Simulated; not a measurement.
# Ir6As5B2, a composed functional: a self-consistent calculation at fixed positions

Program: an electronic-structure code (development build), plane waves with its own PAW datasets. The cell is a known structure type with other elements put in, at an estimated volume. It was generated, and needn't be a real material.

## Input

Lengths are in Å, energies in eV and positions fractional. Keys for the starting density, mixing and convergence are left out.

```yaml
crystal:
  lattice:
    - [6.300716, 0.0, 0.0]
    - [-3.150358, 5.456582, 0.0]
    - [0.0, 0.0, 5.346673]
  atoms:
    - { symbol: Ir, position: [0.2551, 0.0, 0.2545] }
    - { symbol: Ir, position: [0.7449, 0.7449, 0.7455] }
    - { symbol: Ir, position: [0.0, 0.2551, 0.2545] }
    - { symbol: Ir, position: [0.2551, 0.0, 0.7455] }
    - { symbol: Ir, position: [0.7449, 0.7449, 0.2545] }
    - { symbol: Ir, position: [0.0, 0.2551, 0.7455] }
    - { symbol: As, position: [0.3333, 0.6667, 0.5] }
    - { symbol: As, position: [0.6667, 0.3333, 0.5] }
    - { symbol: As, position: [0.0, 0.5968, 0.0] }
    - { symbol: As, position: [0.5968, 0.0, 0.0] }
    - { symbol: As, position: [0.4032, 0.4032, 0.0] }
    - { symbol: B, position: [0.0, 0.0, 0.0] }
    - { symbol: B, position: [0.0, 0.0, 0.5] }
kpoints:
  mp_grid: { grid: [4, 4, 4], shift: [0.0, 0.0, 0.0] }
magnetization:
  spin_polarized: false
scf:
  occupations: { method: fermi_dirac, width: 0.0699 }
  lower_state_search: "off"
hamiltonian:
  pseudopotentials: { kind: paw }
  xc: { exchange: rpw86, correlation: pbe }
basis:
  ecutwfc: 420
```

## Result

- Free energy: -96828.8537 eV per cell, -7448.3734 eV per atom (its zero depends on the PAW datasets)
- Energy extrapolated to zero smearing: -96828.7903 eV per cell
- Valence electrons: 183
- k-points at the start of the run: 21
- Spin: not polarised

Electrons near each atom are the smooth valence density's integral over a sphere (radii in Å: Ir 1.40, As 1.40, B 1.15). The spheres may overlap, only waves up to 11 Å⁻¹ are summed, and the values aren't ionic charges.

| Atom | Electrons |
|---|---|
| Ir 1 | 16.47 |
| Ir 2 | 16.47 |
| Ir 3 | 16.47 |
| Ir 4 | 16.47 |
| Ir 5 | 16.47 |
| Ir 6 | 16.47 |
| As 7 | 14.08 |
| As 8 | 14.08 |
| As 9 | 14.37 |
| As 10 | 14.37 |
| As 11 | 14.37 |
| B 12 | 3.82 |
| B 13 | 3.89 |

Long-wave Fourier components of the smooth valence density, as its integral over the cell times exp(-iG·r), in electrons:

| h k l | d, Å | Re | Im |
|---|---|---|---|
| 1 0 0 | 5.457 | 10.1 | 0.00 |
| 0 1 0 | 5.457 | 10.1 | 0.00 |
| 1 -1 0 | 5.457 | 10.1 | 0.00 |
| 0 0 1 | 5.347 | 10.4 | 0.00 |
| 1 0 1 | 3.819 | 3.48 | 0.00 |
| 1 0 -1 | 3.819 | 3.48 | 0.00 |
| 0 1 1 | 3.819 | 3.48 | 0.00 |
| 0 1 -1 | 3.819 | 3.48 | 0.00 |
| 1 -1 1 | 3.819 | 3.49 | 0.00 |
| 1 -1 -1 | 3.819 | 3.49 | 0.00 |
| 1 1 0 | 3.150 | -11.8 | -21.4 |
| 2 -1 0 | 3.150 | -11.8 | 21.4 |
| 1 -2 0 | 3.150 | -11.8 | -21.4 |
| 2 0 0 | 2.728 | -9.07 | 0.00 |

This state isn't known to be the ground state.
